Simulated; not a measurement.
# La2NiO4, r2SCAN +U: a self-consistent calculation at fixed positions

Program: an electronic-structure code (development build), plane waves with its own PAW datasets. The cell matches entry 1533571 of the Crystallography Open Database, at 1.031 times its volume per atom.

## Input

Lengths are in Å, energies in eV and positions fractional. Keys for the starting density, mixing and convergence are left out.

```yaml
crystal:
  lattice:
    - [-1.96199518, 1.96199518, 6.44160552]
    - [1.96199518, -1.96199518, 6.44160552]
    - [1.96199518, 1.96199518, -6.44160552]
  atoms:
    - { symbol: La, position: [0.3618, 0.3618, 0.0] }
    - { symbol: La, position: [0.6382, 0.6382, 0.0] }
    - { symbol: Ni, position: [0.0, 0.0, 0.0] }
    - { symbol: O, position: [0.5, 0.0, 0.5] }
    - { symbol: O, position: [0.0, 0.5, 0.5] }
    - { symbol: O, position: [0.175, 0.175, 0.0] }
    - { symbol: O, position: [0.825, 0.825, 0.0] }
kpoints:
  mp_grid: { grid: [5, 5, 6], shift: [0.0, 0.0, 0.0] }
magnetization:
  spin_polarized: true
scf:
  occupations: { method: gaussian, width: 0.0202 }
hamiltonian:
  pseudopotentials: { kind: paw }
  xc: r2scan
  hubbard:
    projectors: all-electron-ortho-atomic
    sites: [{ species: Ni, l: d, u_eff: 4.71 }]
basis:
  ecutwfc: 500
```

## Result

- Free energy: -20658.1882 eV per cell, -2951.1697 eV per atom (its zero depends on the PAW datasets)
- Energy extrapolated to zero smearing: -20658.1882 eV per cell
- Valence electrons: 64
- k-points at the start of the run: 48
- Spin: collinear
- Total spin moment of the cell: about 2.0 μB

Electrons near each atom are the smooth valence density's integral over a sphere (radii in Å: La 1.40, Ni 1.38, O 0.95). The spheres may overlap, only waves up to 11 Å⁻¹ are summed, and the values aren't ionic charges. The spin moments are the program's own, from other spheres that don't overlap.

| Atom | Electrons | Spin moment, μB |
|---|---|---|
| La 1 | 8.11 | 0.00 |
| La 2 | 8.11 | 0.00 |
| Ni 3 | 17.96 | 1.71 |
| O 4 | 5.77 | 0.07 |
| O 5 | 5.77 | 0.07 |
| O 6 | 5.63 | 0.04 |
| O 7 | 5.63 | 0.04 |

Eigenvalues of the Hubbard occupation matrices (spin up; spin down):

- Ni 3 3d: 0.99 0.99 0.99 0.99 1.00; 0.10 0.15 0.99 0.99 0.99

Long-wave Fourier components of the smooth valence density, as its integral over the cell times exp(-iG·r), in electrons:

| h k l | d, Å | Re | Im |
|---|---|---|---|
| 1 1 -1 | 6.442 | 18.7 | 0.00 |
| 0 1 0 | 3.754 | 12.2 | 0.00 |
| 0 1 -1 | 3.754 | 12.2 | 0.00 |
| 1 0 0 | 3.754 | 12.2 | 0.00 |
| 1 0 -1 | 3.754 | 12.2 | 0.00 |
| 2 2 -2 | 3.221 | 12.1 | 0.00 |
| 1 2 -2 | 2.897 | 10.9 | 0.00 |
| 1 2 -1 | 2.897 | 10.9 | 0.00 |
| 2 1 -2 | 2.897 | 10.9 | 0.00 |
| 2 1 -1 | 2.897 | 10.9 | 0.00 |
| 0 0 1 | 2.775 | 20.0 | 0.00 |
| 1 -1 0 | 2.775 | 20.0 | 0.00 |
| 0 2 -1 | 2.548 | -1.49 | 0.00 |
| 1 1 0 | 2.548 | -1.49 | 0.00 |

This state isn't known to be the ground state.
